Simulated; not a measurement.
# In2Nb2O8, a composed functional: a self-consistent calculation at fixed positions

Program: an electronic-structure code (development build), plane waves with its own PAW datasets. The cell matches entry 1524100 of the Crystallography Open Database, at 0.971 times its volume per atom.

## Input

Lengths are in Å, energies in eV and positions fractional. Keys for the starting density, mixing and convergence are left out.

```yaml
crystal:
  lattice:
    - [5.09390436, 0.0, 0.0]
    - [0.0, 5.7146992, 0.0]
    - [-0.09443132, 0.0, 4.78747789]
  atoms:
    - { symbol: In, position: [0.25, 0.3175, 0.5] }
    - { symbol: In, position: [0.75, 0.6825, 0.5] }
    - { symbol: Nb, position: [0.25, 0.8221, 0.0] }
    - { symbol: Nb, position: [0.75, 0.1779, 0.0] }
    - { symbol: O, position: [0.901, 0.382, 0.26] }
    - { symbol: O, position: [0.599, 0.382, 0.74] }
    - { symbol: O, position: [0.099, 0.618, 0.74] }
    - { symbol: O, position: [0.401, 0.618, 0.26] }
    - { symbol: O, position: [0.438, 0.102, 0.217] }
    - { symbol: O, position: [0.062, 0.102, 0.783] }
    - { symbol: O, position: [0.562, 0.898, 0.783] }
    - { symbol: O, position: [0.938, 0.898, 0.217] }
kpoints:
  mp_grid: { grid: [4, 3, 4], shift: [0.0, 0.0, 0.0] }
magnetization:
  spin_polarized: true
scf:
  occupations: { method: fermi_dirac }
hamiltonian:
  pseudopotentials: { kind: paw }
  xc:
    exchange: { pbe: { weight: 1.0, kappa: 1.023, mu: 0.2127 } }
    correlation: { pbe: 1.0 }
basis:
  ecutwfc: 420
```

## Result

- Free energy: -24839.7631 eV per cell, -2069.9803 eV per atom (its zero depends on the PAW datasets)
- Energy extrapolated to zero smearing: -24839.7631 eV per cell
- Valence electrons: 100
- k-points at the start of the run: 20
- Spin: collinear, with every site's spin moment under 0.01 μB

Electrons near each atom are the smooth valence density's integral over a sphere (radii in Å: In 1.40, Nb 1.40, O 0.95). The spheres may overlap, only waves up to 11 Å⁻¹ are summed, and the values aren't ionic charges.

| Atom | Electrons |
|---|---|
| In 1 | 11.72 |
| In 2 | 11.72 |
| Nb 3 | 12.28 |
| Nb 4 | 12.28 |
| O 5 | 5.80 |
| O 6 | 5.80 |
| O 7 | 5.80 |
| O 8 | 5.80 |
| O 9 | 5.80 |
| O 10 | 5.80 |
| O 11 | 5.80 |
| O 12 | 5.80 |

Long-wave Fourier components of the smooth valence density, as its integral over the cell times exp(-iG·r), in electrons:

| h k l | d, Å | Re | Im |
|---|---|---|---|
| 0 1 0 | 5.715 | 1.68 | 0.00 |
| 0 0 1 | 4.787 | 2.12 | 0.00 |
| 1 1 0 | 3.802 | 1.96 | 0.00 |
| 1 -1 0 | 3.802 | -1.96 | 0.00 |
| 0 1 1 | 3.670 | 18.3 | 0.00 |
| 0 1 -1 | 3.670 | 18.3 | 0.00 |
| 1 1 -1 | 2.999 | 24.3 | 0.00 |
| 1 -1 -1 | 2.999 | -24.3 | 0.00 |
| 1 1 1 | 2.956 | 23.8 | 0.00 |
| 1 -1 1 | 2.956 | -23.8 | 0.00 |
| 0 2 0 | 2.857 | -10.8 | 0.00 |
| 2 0 0 | 2.546 | -7.38 | 0.00 |
| 1 2 0 | 2.492 | 3.13 | 0.00 |
| 1 -2 0 | 2.492 | -3.13 | 0.00 |

This state isn't known to be the ground state.
